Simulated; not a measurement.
# In2Fe2O6, PBE: a self-consistent calculation at fixed positions

Program: an electronic-structure code (development build), plane waves with its own PAW datasets. The cell is a slab in vacuum. It was generated, and needn't be a real material.

## Input

Lengths are in Å, energies in eV and positions fractional. Keys for the starting density, mixing and convergence are left out.

```yaml
crystal:
  lattice:
    - [3.403312, 0.0, 0.0]
    - [1.028968, -12.050312, 0.0]
    - [0.0, 0.0, 10.813556]
  atoms:
    - { symbol: In, position: [0.953125, 0.996241, 0.048902] }
    - { symbol: In, position: [0.91569, 0.501122, 0.045877] }
    - { symbol: Fe, position: [0.40869, 0.250281, 0.138249] }
    - { symbol: Fe, position: [0.924136, 0.756466, 0.22731] }
    - { symbol: O, position: [0.389752, 0.091801, 0.135015] }
    - { symbol: O, position: [0.907806, 0.587527, 0.231422] }
    - { symbol: O, position: [0.435241, 0.412186, 0.142417] }
    - { symbol: O, position: [0.941087, 0.922058, 0.22955] }
    - { symbol: O, position: [0.916851, 0.247075, 0.037923] }
    - { symbol: O, position: [0.912626, 0.743563, 0.057431] }
kpoints:
  mp_grid: { grid: [5, 2, 1], shift: [0.5, 0.5, 0.0] }
magnetization:
  spin_polarized: false
scf:
  occupations: { method: fermi_dirac, width: 0.0346 }
  lower_state_search: "off"
hamiltonian:
  pseudopotentials: { kind: paw }
  xc: pbe
basis:
  ecutwfc: 420
```

## Result

- Free energy: -23547.2455 eV per cell, -2354.7246 eV per atom (its zero depends on the PAW datasets)
- Energy extrapolated to zero smearing: -23547.2053 eV per cell
- Valence electrons: 94
- k-points at the start of the run: 5
- Spin: not polarised

Electrons near each atom are the smooth valence density's integral over a sphere (radii in Å: In 1.40, Fe 1.40, O 0.95). The spheres may overlap, only waves up to 11 Å⁻¹ are summed, and the values aren't ionic charges.

| Atom | Electrons |
|---|---|
| In 1 | 11.32 |
| In 2 | 11.26 |
| Fe 3 | 15.70 |
| Fe 4 | 15.52 |
| O 5 | 5.53 |
| O 6 | 5.37 |
| O 7 | 5.50 |
| O 8 | 5.43 |
| O 9 | 5.42 |
| O 10 | 5.36 |

Long-wave Fourier components of the smooth valence density, as its integral over the cell times exp(-iG·r), in electrons:

| h k l | d, Å | Re | Im |
|---|---|---|---|
| 0 1 0 | 12.050 | 0.56 | -0.10 |
| 0 0 1 | 10.814 | 55.8 | -58.6 |
| 0 1 1 | 8.048 | 5.28 | -11.4 |
| 0 1 -1 | 8.048 | -5.07 | -10.0 |
| 0 2 0 | 6.025 | -7.40 | 0.42 |
| 0 0 2 | 5.407 | -1.89 | -49.4 |
| 0 2 1 | 5.263 | 2.60 | 11.7 |
| 0 2 -1 | 5.263 | 1.07 | -12.3 |
| 0 1 2 | 4.933 | -13.2 | -16.2 |
| 0 1 -2 | 4.933 | 12.2 | -15.2 |
| 0 2 2 | 4.024 | 15.3 | 4.95 |
| 0 2 -2 | 4.024 | 15.2 | -7.58 |
| 0 3 0 | 4.017 | -0.61 | 1.03 |
| 0 3 1 | 3.765 | -0.94 | 2.54 |

This state isn't known to be the ground state.
